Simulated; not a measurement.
# IrIn4, r2SCAN: a self-consistent calculation at fixed positions

Program: an electronic-structure code (development build), plane waves with its own PAW datasets. The system is an isolated atom, molecule or cluster in a periodic box.

## Input

Lengths are in Å, energies in eV and positions fractional. Keys for the starting density, mixing and convergence are left out.

```yaml
crystal:
  lattice:
    - [16.042809, 0.0, 0.0]
    - [0.0, 16.042809, 0.0]
    - [0.0, 0.0, 16.042809]
  atoms:
    - { symbol: Ir, position: [0.5, 0.5, 0.5], spin: 3.0 }
    - { symbol: In, position: [0.645437214, 0.5, 0.40737578] }
    - { symbol: In, position: [0.5, 0.354562786, 0.59262422] }
    - { symbol: In, position: [0.5, 0.354562786, 0.40737578] }
    - { symbol: In, position: [0.5, 0.645437214, 0.40737578] }
kpoints:
  mp_grid: { grid: [1, 1, 1], shift: [0.0, 0.0, 0.0] }
magnetization:
  spin_polarized: true
scf:
  occupations: { method: fermi_dirac }
  lower_state_search: "off"
hamiltonian:
  pseudopotentials: { kind: paw }
  xc: r2scan
basis:
  ecutwfc: 500
```

## Result

- Free energy: -34389.5622 eV per cell, -6877.9124 eV per atom (its zero depends on the PAW datasets)
- Valence electrons: 69
- Spin: collinear
- Total spin moment of the cell: about -0.9 μB

Electrons near each atom are the smooth valence density's integral over a sphere (radii in Å: Ir 1.40, In 1.40). The spheres may overlap, only waves up to 11 Å⁻¹ are summed, and the values aren't ionic charges. The spin moments are the program's own, from other spheres that don't overlap.

| Atom | Electrons | Spin moment, μB |
|---|---|---|
| Ir 1 | 15.80 | 0.06 |
| In 2 | 11.31 | -0.03 |
| In 3 | 11.32 | -0.06 |
| In 4 | 11.34 | -0.04 |
| In 5 | 11.29 | -0.05 |

Long-wave Fourier components of the smooth valence density, as its integral over the cell times exp(-iG·r), in electrons:

| h k l | d, Å | Re | Im |
|---|---|---|---|
| 0 0 1 | 16.043 | -59.1 | -13.9 |
| 0 1 0 | 16.043 | -52.6 | -10.1 |
| 1 0 0 | 16.043 | -62.5 | 10.0 |
| 0 1 1 | 11.344 | 51.0 | 19.1 |
| 0 1 -1 | 11.344 | 40.4 | -2.75 |
| 1 0 1 | 11.344 | 59.1 | 2.77 |
| 1 0 -1 | 11.344 | 48.3 | -19.1 |
| 1 1 0 | 11.344 | 46.7 | 0.04 |
| 1 -1 0 | 11.344 | 46.6 | -19.6 |
| 1 1 1 | 9.262 | -51.3 | -8.12 |
| 1 1 -1 | 9.262 | -30.3 | 8.06 |
| 1 -1 1 | 9.262 | -40.8 | 7.93 |
| 1 -1 -1 | 9.262 | -40.7 | 24.1 |
| 0 0 2 | 8.021 | 34.5 | 21.7 |

This state isn't known to be the ground state.
